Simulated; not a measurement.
# Au4B4Cl2, a composed functional: a self-consistent calculation at fixed positions

Program: an electronic-structure code (development build), plane waves with its own PAW datasets. The cell is a known structure type with other elements put in, then strained and with its atoms displaced. It was generated, and needn't be a real material.

## Input

Lengths are in Å, energies in eV and positions fractional. Keys for the starting density, mixing and convergence are left out.

```yaml
crystal:
  lattice:
    - [0.072656, 5.018536, 3.084794]
    - [0.004808, -5.00901, 3.069477]
    - [5.681656, 0.034976, -3.004183]
  atoms:
    - { symbol: Au, position: [0.734198, 0.491907, 0.976148] }
    - { symbol: Au, position: [0.994027, 0.775155, 0.531536] }
    - { symbol: Au, position: [0.266833, 0.513215, 0.013261] }
    - { symbol: Au, position: [0.000551, 0.316566, 0.526857] }
    - { symbol: B, position: [0.711602, 0.793777, 0.253043] }
    - { symbol: B, position: [0.065949, 0.505504, 0.265247] }
    - { symbol: B, position: [0.281412, 0.205305, 0.733566] }
    - { symbol: B, position: [0.922889, 0.544742, 0.771238] }
    - { symbol: Cl, position: [0.357682, 0.164894, 0.259959] }
    - { symbol: Cl, position: [0.631084, 0.851249, 0.727944] }
kpoints:
  mp_grid: { grid: [4, 4, 3], shift: [0.5, 0.5, 0.5] }
magnetization:
  spin_polarized: false
scf:
  occupations: { method: cold, width: 0.0765 }
  lower_state_search: "off"
hamiltonian:
  pseudopotentials: { kind: paw }
  xc: { exchange: pbe, correlation: lyp }
basis:
  ecutwfc: 420
```

## Result

- Free energy: -55316.2491 eV per cell, -5531.6249 eV per atom (its zero depends on the PAW datasets)
- Energy extrapolated to zero smearing: -55316.2487 eV per cell
- Valence electrons: 102
- k-points at the start of the run: 24
- Spin: not polarised

Electrons near each atom are the smooth valence density's integral over a sphere (radii in Å: Au 1.40, B 1.15, Cl 1.28). The spheres may overlap, only waves up to 11 Å⁻¹ are summed, and the values aren't ionic charges.

| Atom | Electrons |
|---|---|
| Au 1 | 18.14 |
| Au 2 | 18.05 |
| Au 3 | 17.98 |
| Au 4 | 18.00 |
| B 5 | 2.48 |
| B 6 | 2.53 |
| B 7 | 2.63 |
| B 8 | 3.01 |
| Cl 9 | 6.13 |
| Cl 10 | 6.14 |

Long-wave Fourier components of the smooth valence density, as its integral over the cell times exp(-iG·r), in electrons:

| h k l | d, Å | Re | Im |
|---|---|---|---|
| 0 0 1 | 5.719 | -1.05 | 6.98 |
| 1 -1 0 | 5.013 | 0.99 | -1.36 |
| 1 0 0 | 4.825 | 23.5 | 0.33 |
| 0 1 0 | 4.788 | -31.5 | 1.96 |
| 0 1 -1 | 4.736 | -21.5 | 0.51 |
| 1 0 -1 | 4.721 | -22.8 | -5.80 |
| 1 -1 1 | 3.796 | 1.84 | -0.27 |
| 1 -1 -1 | 3.745 | 4.94 | 1.17 |
| 1 0 1 | 3.128 | -32.6 | 3.75 |
| 0 1 1 | 3.104 | -25.5 | -1.38 |
| 1 1 -1 | 3.076 | 3.99 | -0.39 |
| 0 1 -2 | 3.061 | -29.9 | 2.59 |
| 1 0 -2 | 3.044 | 27.2 | 7.82 |
| 2 -1 0 | 2.865 | 11.6 | -1.60 |

This state isn't known to be the ground state.
